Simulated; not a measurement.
# TbAg2In, a composed functional: a self-consistent calculation at fixed positions

Program: an electronic-structure code (development build), plane waves with its own PAW datasets. The cell is a known structure type with other elements put in, at an estimated volume. It was generated, and needn't be a real material.

## Input

Lengths are in Å, energies in eV and positions fractional. Keys for the starting density, mixing and convergence are left out.

```yaml
crystal:
  lattice:
    - [0.0, 3.463618, 3.463618]
    - [3.463618, 0.0, 3.463618]
    - [3.463618, 3.463618, 0.0]
  atoms:
    - { symbol: Tb, position: [0.0, 0.0, 0.0] }
    - { symbol: Ag, position: [0.25, 0.25, 0.25] }
    - { symbol: Ag, position: [0.75, 0.75, 0.75] }
    - { symbol: In, position: [0.5, 0.5, 0.5] }
kpoints:
  mp_grid: { grid: [3, 3, 3], shift: [0, 0, 0] }
magnetization:
  spin_polarized: false
scf:
  occupations: { method: fermi_dirac }
hamiltonian:
  pseudopotentials: { kind: paw }
  xc:
    exchange: pbe
    correlation: pbe
    exx: { coeff: 0.281, omega: 0.246 }
basis:
  ecutwfc: 420
```

## Result

The hybrid ran on the mesh above. Its free energy and density were then corrected to a 5×5×5 mesh, by adding the change that a PBE run showed between the two meshes.

- Free energy: -30730.7751 eV per cell, -7682.6938 eV per atom (its zero depends on the PAW datasets)
- Valence electrons: 70
- Spin: not polarised

Electrons near each atom are the smooth valence density's integral over a sphere (radii in Å: Tb 1.40, Ag 1.40, In 1.40). The spheres may overlap, only waves up to 11 Å⁻¹ are summed, and the values aren't ionic charges.

| Atom | Electrons |
|---|---|
| Tb 1 | 16.71 |
| Ag 2 | 18.18 |
| Ag 3 | 18.18 |
| In 4 | 11.50 |

Long-wave Fourier components of the smooth valence density, as its integral over the cell times exp(-iG·r), in electrons:

| h k l | d, Å | Re | Im |
|---|---|---|---|
| 0 1 0 | 3.999 | 4.44 | 0.00 |
| 1 0 0 | 3.999 | 4.44 | 0.00 |
| 1 1 1 | 3.999 | 4.44 | 0.00 |
| 0 0 1 | 3.999 | 4.44 | 0.00 |
| 1 1 0 | 3.464 | -6.63 | 0.00 |
| 0 1 1 | 3.464 | -6.63 | 0.00 |
| 1 0 1 | 3.464 | -6.63 | 0.00 |
| 1 -1 0 | 2.449 | 36.9 | 0.00 |
| 0 1 -1 | 2.449 | 36.9 | 0.00 |
| 1 0 -1 | 2.449 | 36.9 | 0.00 |
| 1 2 1 | 2.449 | 36.9 | 0.00 |
| 2 1 1 | 2.449 | 36.9 | 0.00 |
| 1 1 2 | 2.449 | 36.9 | 0.00 |
| 0 2 1 | 2.089 | 3.03 | 0.00 |

This state isn't known to be the ground state.
